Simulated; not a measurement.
# Dy2Pb6, r2SCAN: a self-consistent calculation at fixed positions

Program: an electronic-structure code (development build), plane waves with its own PAW datasets. The cell matches entry 1524912 of the Crystallography Open Database, at 0.962 times its volume per atom.

## Input

Lengths are in Å, energies in eV and positions fractional. Keys for the starting density, mixing and convergence are left out.

```yaml
crystal:
  lattice:
    - [4.74475226, 0.0, 0.0]
    - [0.0, 4.74475226, 0.0]
    - [0.0, 0.0, 9.48950452]
  atoms:
    - { symbol: Dy, position: [0.0, 0.0, 0.0], spin: 5.0 }
    - { symbol: Dy, position: [0.0, 0.0, 0.5], spin: 5.0 }
    - { symbol: Pb, position: [0.0, 0.5, 0.25] }
    - { symbol: Pb, position: [0.0, 0.5, 0.75] }
    - { symbol: Pb, position: [0.5, 0.0, 0.25] }
    - { symbol: Pb, position: [0.5, 0.0, 0.75] }
    - { symbol: Pb, position: [0.5, 0.5, 0.0] }
    - { symbol: Pb, position: [0.5, 0.5, 0.5] }
kpoints:
  mp_grid: { grid: [4, 4, 2], shift: [0.0, 0.0, 0.0] }
magnetization:
  spin_polarized: true
scf:
  occupations: { method: fermi_dirac }
hamiltonian:
  pseudopotentials: { kind: paw }
  xc: r2scan
basis:
  ecutwfc: 500
```

## Result

- Free energy: -92764.7040 eV per cell, -11595.5880 eV per atom (its zero depends on the PAW datasets)
- Energy extrapolated to zero smearing: -92764.5680 eV per cell
- Valence electrons: 124
- k-points at the start of the run: 20 (the crystal's symmetry wasn't imposed)
- Spin: collinear
- Total spin moment of the cell: about 9.2 μB

Electrons near each atom are the smooth valence density's integral over a sphere (radii in Å: Dy 1.40, Pb 1.40). The spheres may overlap, only waves up to 11 Å⁻¹ are summed, and the values aren't ionic charges. The spin moments are the program's own, from other spheres that don't overlap.

| Atom | Electrons | Spin moment, μB |
|---|---|---|
| Dy 1 | 17.83 | 4.58 |
| Dy 2 | 17.83 | 4.58 |
| Pb 3 | 12.12 | -0.01 |
| Pb 4 | 12.12 | -0.01 |
| Pb 5 | 12.12 | -0.01 |
| Pb 6 | 12.12 | -0.01 |
| Pb 7 | 12.12 | -0.01 |
| Pb 8 | 12.12 | -0.01 |

Long-wave Fourier components of the smooth valence density, as its integral over the cell times exp(-iG·r), in electrons:

| h k l | d, Å | Re | Im |
|---|---|---|---|
| 0 0 2 | 4.745 | 11.0 | 0.00 |
| 0 1 0 | 4.745 | 11.0 | 0.00 |
| 1 0 0 | 4.745 | 11.0 | 0.00 |
| 0 1 2 | 3.355 | 10.3 | 0.00 |
| 0 1 -2 | 3.355 | 10.3 | 0.00 |
| 1 0 2 | 3.355 | 10.3 | 0.00 |
| 1 0 -2 | 3.355 | 10.3 | 0.00 |
| 1 1 0 | 3.355 | 10.3 | 0.00 |
| 1 -1 0 | 3.355 | 10.3 | 0.00 |
| 1 1 2 | 2.739 | 64.1 | 0.00 |
| 1 1 -2 | 2.739 | 64.1 | 0.00 |
| 1 -1 2 | 2.739 | 64.1 | 0.00 |
| 1 -1 -2 | 2.739 | 64.1 | 0.00 |
| 0 0 4 | 2.372 | 54.3 | 0.00 |

This state isn't known to be the ground state. An open f shell has many self-consistent states, and a run often ends in a higher one.
